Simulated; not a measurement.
# NbCrF6, PBE +U: a self-consistent calculation at fixed positions

Program: an electronic-structure code (development build), plane waves with its own PAW datasets. The cell matches entry 4030623 of the Crystallography Open Database, at 1.013 times its volume per atom.

## Input

Lengths are in Å, energies in eV and positions fractional. Keys for the starting density, mixing and convergence are left out.

```yaml
crystal:
  lattice:
    - [0.0, 5.56365, 0.0]
    - [5.56365, 0.0, 0.0]
    - [2.781825, 2.781825, -4.244389]
  atoms:
    - { symbol: Nb, position: [0.0, 0.0, 0.0] }
    - { symbol: Cr, position: [0.5, 0.5, 0.0] }
    - { symbol: F, position: [0.244, 0.244, 0.0] }
    - { symbol: F, position: [0.244, 0.756, 0.0] }
    - { symbol: F, position: [0.756, 0.756, 0.0] }
    - { symbol: F, position: [0.756, 0.244, 0.0] }
    - { symbol: F, position: [0.216, 0.216, 0.568] }
    - { symbol: F, position: [0.784, 0.784, 0.432] }
kpoints:
  mp_grid: { grid: [4, 4, 4], shift: [0.0, 0.0, 0.0] }
magnetization:
  spin_polarized: true
scf:
  occupations: { method: fermi_dirac, width: 0.0552 }
hamiltonian:
  pseudopotentials: { kind: paw }
  xc: pbe
  hubbard:
    projectors: all-electron-ortho-atomic
    sites:
      - { species: Cr, l: d, u: 4.17, j: 0.82 }
      - { species: Nb, l: d, u: 4.39, j: 0.92 }
    double_counting: amf
basis:
  ecutwfc: 420
```

## Result

- Free energy: -12787.9701 eV per cell, -1598.4963 eV per atom (its zero depends on the PAW datasets)
- Energy extrapolated to zero smearing: -12787.9701 eV per cell
- Valence electrons: 69
- k-points at the start of the run: 36 (the crystal's symmetry wasn't imposed)
- Spin: collinear
- Total spin moment of the cell: about 1.0 μB

Electrons near each atom are the smooth valence density's integral over a sphere (radii in Å: Nb 1.40, Cr 1.40, F 0.96). The spheres may overlap, only waves up to 11 Å⁻¹ are summed, and the values aren't ionic charges. The spin moments are the program's own, from other spheres that don't overlap.

| Atom | Electrons | Spin moment, μB |
|---|---|---|
| Nb 1 | 12.71 | 0.38 |
| Cr 2 | 13.17 | 0.01 |
| F 3 | 6.80 | 0.04 |
| F 4 | 6.80 | 0.04 |
| F 5 | 6.80 | 0.04 |
| F 6 | 6.80 | 0.04 |
| F 7 | 6.79 | 0.01 |
| F 8 | 6.79 | 0.01 |

Long-wave Fourier components of the smooth valence density, as its integral over the cell times exp(-iG·r), in electrons:

| h k l | d, Å | Re | Im |
|---|---|---|---|
| 0 1 0 | 4.653 | 1.63 | 0.00 |
| 0 1 1 | 4.653 | 1.63 | 0.00 |
| 1 0 0 | 4.653 | 1.63 | 0.00 |
| 1 0 1 | 4.653 | 1.63 | 0.00 |
| 0 0 1 | 4.244 | 33.5 | 0.00 |
| 1 1 1 | 3.934 | 31.2 | 0.00 |
| 1 -1 0 | 3.934 | 31.2 | 0.00 |
| 1 1 0 | 2.885 | 5.76 | 0.00 |
| 1 1 2 | 2.885 | 5.76 | 0.00 |
| 1 -1 1 | 2.885 | 5.76 | 0.00 |
| 1 -1 -1 | 2.885 | 5.76 | 0.00 |
| 0 2 1 | 2.782 | 4.51 | 0.00 |
| 2 0 1 | 2.782 | 4.52 | 0.00 |
| 0 1 2 | 2.522 | -7.90 | 0.00 |

This state isn't known to be the ground state.
